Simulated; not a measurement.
# Sn2Cl3S8Na, r2SCAN: a self-consistent calculation at fixed positions

Program: an electronic-structure code (development build), plane waves with its own PAW datasets. The cell is a known structure type with other elements put in, at an estimated volume. It was generated, and needn't be a real material.

## Input

Lengths are in Å, energies in eV and positions fractional. Keys for the starting density, mixing and convergence are left out.

```yaml
crystal:
  lattice:
    - [3.965359, 6.868203, 0.0]
    - [-3.965359, 6.868203, 0.0]
    - [0.0, 0.0, 6.352099]
  atoms:
    - { symbol: Sn, position: [0.66667, 0.66666, 0.39747] }
    - { symbol: Sn, position: [0.33333, 0.33334, 0.60253] }
    - { symbol: Cl, position: [0.5, 0.5, 0.0] }
    - { symbol: Cl, position: [0.0, 0.5, 0.0] }
    - { symbol: Cl, position: [0.5, 0.0, 0.0] }
    - { symbol: S, position: [0.66667, 0.66666, 0.76784] }
    - { symbol: S, position: [0.33333, 0.33334, 0.23216] }
    - { symbol: S, position: [0.3558, 0.8221, 0.23651] }
    - { symbol: S, position: [0.8221, 0.3558, 0.23651] }
    - { symbol: S, position: [0.8221, 0.8221, 0.23651] }
    - { symbol: S, position: [0.1779, 0.1779, 0.76349] }
    - { symbol: S, position: [0.1779, 0.6442, 0.76349] }
    - { symbol: S, position: [0.6442, 0.1779, 0.76349] }
    - { symbol: Na, position: [0.0, 0.0, 0.5] }
kpoints:
  mp_grid: { grid: [3, 3, 3], shift: [0.0, 0.0, 0.0] }
magnetization:
  spin_polarized: false
scf:
  occupations: { method: fermi_dirac }
  lower_state_search: "off"
hamiltonian:
  pseudopotentials: { kind: paw }
  xc: r2scan
basis:
  ecutwfc: 500
```

## Result

- Free energy: -24057.1963 eV per cell, -1718.3712 eV per atom (its zero depends on the PAW datasets)
- Energy extrapolated to zero smearing: -24056.8917 eV per cell
- Valence electrons: 106
- k-points at the start of the run: 7
- Spin: not polarised

Electrons near each atom are the smooth valence density's integral over a sphere (radii in Å: Sn 1.40, Cl 1.28, S 1.32, Na 1.40). The spheres may overlap, only waves up to 11 Å⁻¹ are summed, and the values aren't ionic charges.

| Atom | Electrons |
|---|---|
| Sn 1 | 12.49 |
| Sn 2 | 12.49 |
| Cl 3 | 6.02 |
| Cl 4 | 6.02 |
| Cl 5 | 6.02 |
| S 6 | 5.17 |
| S 7 | 5.17 |
| S 8 | 5.16 |
| S 9 | 5.16 |
| S 10 | 5.16 |
| S 11 | 5.16 |
| S 12 | 5.16 |
| S 13 | 5.16 |
| Na 14 | 8.20 |

Long-wave Fourier components of the smooth valence density, as its integral over the cell times exp(-iG·r), in electrons:

| h k l | d, Å | Re | Im |
|---|---|---|---|
| 1 1 0 | 6.868 | -12.5 | 0.00 |
| 0 1 0 | 6.868 | -12.5 | 0.00 |
| 1 0 0 | 6.868 | -12.5 | 0.00 |
| 0 0 1 | 6.352 | -5.88 | 0.00 |
| 0 1 1 | 4.663 | 7.70 | 0.00 |
| 0 1 -1 | 4.663 | -16.8 | 0.00 |
| 1 0 1 | 4.663 | 7.70 | 0.00 |
| 1 0 -1 | 4.663 | -16.8 | 0.00 |
| 1 1 1 | 4.663 | -16.8 | 0.00 |
| 1 1 -1 | 4.663 | 7.70 | 0.00 |
| 1 2 0 | 3.965 | 22.6 | 0.00 |
| 1 -1 0 | 3.965 | 22.6 | 0.00 |
| 2 1 0 | 3.965 | 22.6 | 0.00 |
| 2 2 0 | 3.434 | -2.54 | 0.00 |

This state isn't known to be the ground state.
